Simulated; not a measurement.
# Ga4Cu2Fe4, a composed functional: a self-consistent calculation at fixed positions

Program: an electronic-structure code (development build), plane waves with its own PAW datasets. The cell is a known structure type with other elements put in, then strained and with its atoms displaced. It was generated, and needn't be a real material.

## Input

Lengths are in Å, energies in eV and positions fractional. Keys for the starting density, mixing and convergence are left out.

```yaml
crystal:
  lattice:
    - [4.953844, -0.017683, -0.019619]
    - [-0.014102, 3.864437, 0.034576]
    - [-0.026709, 0.059024, 6.679732]
  atoms:
    - { symbol: Ga, position: [0.307807, 0.580935, 0.775867] }
    - { symbol: Ga, position: [0.767633, 0.464671, 0.174867] }
    - { symbol: Cu, position: [0.926398, 0.989405, 0.043217] }
    - { symbol: Cu, position: [0.497448, 0.062191, 0.993299] }
    - { symbol: Fe, position: [0.225166, 0.510099, 0.16809] }
    - { symbol: Fe, position: [0.756899, 0.488848, 0.888927] }
    - { symbol: Fe, position: [0.065405, 0.440894, 0.499352] }
    - { symbol: Fe, position: [0.49763, 0.452127, 0.522246] }
    - { symbol: Ga, position: [0.257195, 0.028211, 0.387505] }
    - { symbol: Ga, position: [0.746494, 0.977388, 0.615874] }
kpoints:
  mp_grid: { grid: [2, 3, 2], shift: [0, 0, 0] }
magnetization:
  spin_polarized: false
scf:
  occupations: { method: fermi_dirac }
hamiltonian:
  pseudopotentials: { kind: paw }
  xc: { preset: r2scan0, exx: 0.153 }
basis:
  ecutwfc: 500
```

## Result

The hybrid ran on the mesh above. Its free energy and density were then corrected to a 4×5×3 mesh, by adding the change that an r2SCAN run showed between the two meshes.

- Free energy: -46344.2123 eV per cell, -4634.4212 eV per atom (its zero depends on the PAW datasets)
- Valence electrons: 154
- k-points at the start of the run: 8
- Spin: not polarised

Electrons near each atom are the smooth valence density's integral over a sphere (radii in Å: Ga 1.40, Cu 1.40, Fe 1.40). The spheres may overlap, only waves up to 11 Å⁻¹ are summed, and the values aren't ionic charges.

| Atom | Electrons |
|---|---|
| Ga 1 | 12.74 |
| Ga 2 | 13.28 |
| Cu 3 | 19.24 |
| Cu 4 | 19.11 |
| Fe 5 | 16.08 |
| Fe 6 | 16.60 |
| Fe 7 | 16.58 |
| Fe 8 | 16.68 |
| Ga 9 | 12.84 |
| Ga 10 | 12.24 |

Long-wave Fourier components of the smooth valence density, as its integral over the cell times exp(-iG·r), in electrons:

| h k l | d, Å | Re | Im |
|---|---|---|---|
| 0 0 1 | 6.679 | 13.7 | -4.09 |
| 1 0 0 | 4.954 | -3.65 | 2.41 |
| 1 0 -1 | 3.994 | 13.4 | 31.6 |
| 1 0 1 | 3.964 | -12.0 | 6.77 |
| 0 1 0 | 3.864 | -18.4 | -11.4 |
| 0 1 1 | 3.370 | 10.2 | 0.92 |
| 0 0 2 | 3.339 | 36.0 | -13.1 |
| 0 1 -1 | 3.319 | 22.6 | 5.08 |
| 1 -1 0 | 3.057 | -2.80 | 4.99 |
| 1 1 0 | 3.036 | 2.19 | 13.7 |
| 1 -1 -1 | 2.800 | 0.31 | -10.5 |
| 1 0 -2 | 2.779 | -12.3 | 18.0 |
| 1 1 1 | 2.774 | -3.74 | 6.92 |
| 1 -1 1 | 2.760 | -17.1 | -10.3 |

This state isn't known to be the ground state.
